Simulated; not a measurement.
# Ge2LuPd2, PBE: a self-consistent calculation at fixed positions

Program: an electronic-structure code (development build), plane waves with its own PAW datasets. The cell is a known structure type with other elements put in, at an estimated volume. It was generated, and needn't be a real material.

## Input

Lengths are in Å, energies in eV and positions fractional. Keys for the starting density, mixing and convergence are left out.

```yaml
crystal:
  lattice:
    - [0.0, 4.124431, 0.0]
    - [4.124431, 0.0, 0.0]
    - [2.062215, 2.062215, -5.00482]
  atoms:
    - { symbol: Ge, position: [0.37, 0.37, 0.26] }
    - { symbol: Ge, position: [0.63, 0.63, 0.74] }
    - { symbol: Lu, position: [0.0, 0.0, 0.0] }
    - { symbol: Pd, position: [0.75, 0.25, 0.5] }
    - { symbol: Pd, position: [0.25, 0.75, 0.5] }
kpoints:
  mp_grid: { grid: [5, 5, 4], shift: [0.5, 0.5, 0.5] }
magnetization:
  spin_polarized: false
scf:
  occupations: { method: cold, width: 0.012 }
  lower_state_search: "off"
hamiltonian:
  pseudopotentials: { kind: paw }
  xc: pbe
basis:
  ecutwfc: 420
```

## Result

- Free energy: -37271.0507 eV per cell, -7454.2101 eV per atom (its zero depends on the PAW datasets)
- Energy extrapolated to zero smearing: -37271.0507 eV per cell
- Valence electrons: 89
- k-points at the start of the run: 30
- Spin: not polarised

Electrons near each atom are the smooth valence density's integral over a sphere (radii in Å: Ge 1.40, Lu 1.40, Pd 1.40). The spheres may overlap, only waves up to 11 Å⁻¹ are summed, and the values aren't ionic charges.

| Atom | Electrons |
|---|---|
| Ge 1 | 13.51 |
| Ge 2 | 13.51 |
| Lu 3 | 22.82 |
| Pd 4 | 17.76 |
| Pd 5 | 17.76 |

Long-wave Fourier components of the smooth valence density, as its integral over the cell times exp(-iG·r), in electrons:

| h k l | d, Å | Re | Im |
|---|---|---|---|
| 0 0 1 | 5.005 | -10.7 | 0.00 |
| 0 1 0 | 3.813 | 4.39 | 0.00 |
| 0 1 1 | 3.813 | 4.39 | 0.00 |
| 1 0 0 | 3.813 | 4.39 | 0.00 |
| 1 0 1 | 3.813 | 4.39 | 0.00 |
| 1 1 1 | 2.916 | 13.0 | 0.00 |
| 1 -1 0 | 2.916 | 13.0 | 0.00 |
| 0 1 2 | 2.594 | 29.2 | 0.00 |
| 1 0 2 | 2.594 | 29.2 | 0.00 |
| 0 1 -1 | 2.594 | 29.2 | 0.00 |
| 1 0 -1 | 2.594 | 29.2 | 0.00 |
| 1 1 2 | 2.520 | 34.0 | 0.00 |
| 1 -1 1 | 2.520 | 34.0 | 0.00 |
| 1 -1 -1 | 2.520 | 34.0 | 0.00 |

This state isn't known to be the ground state.
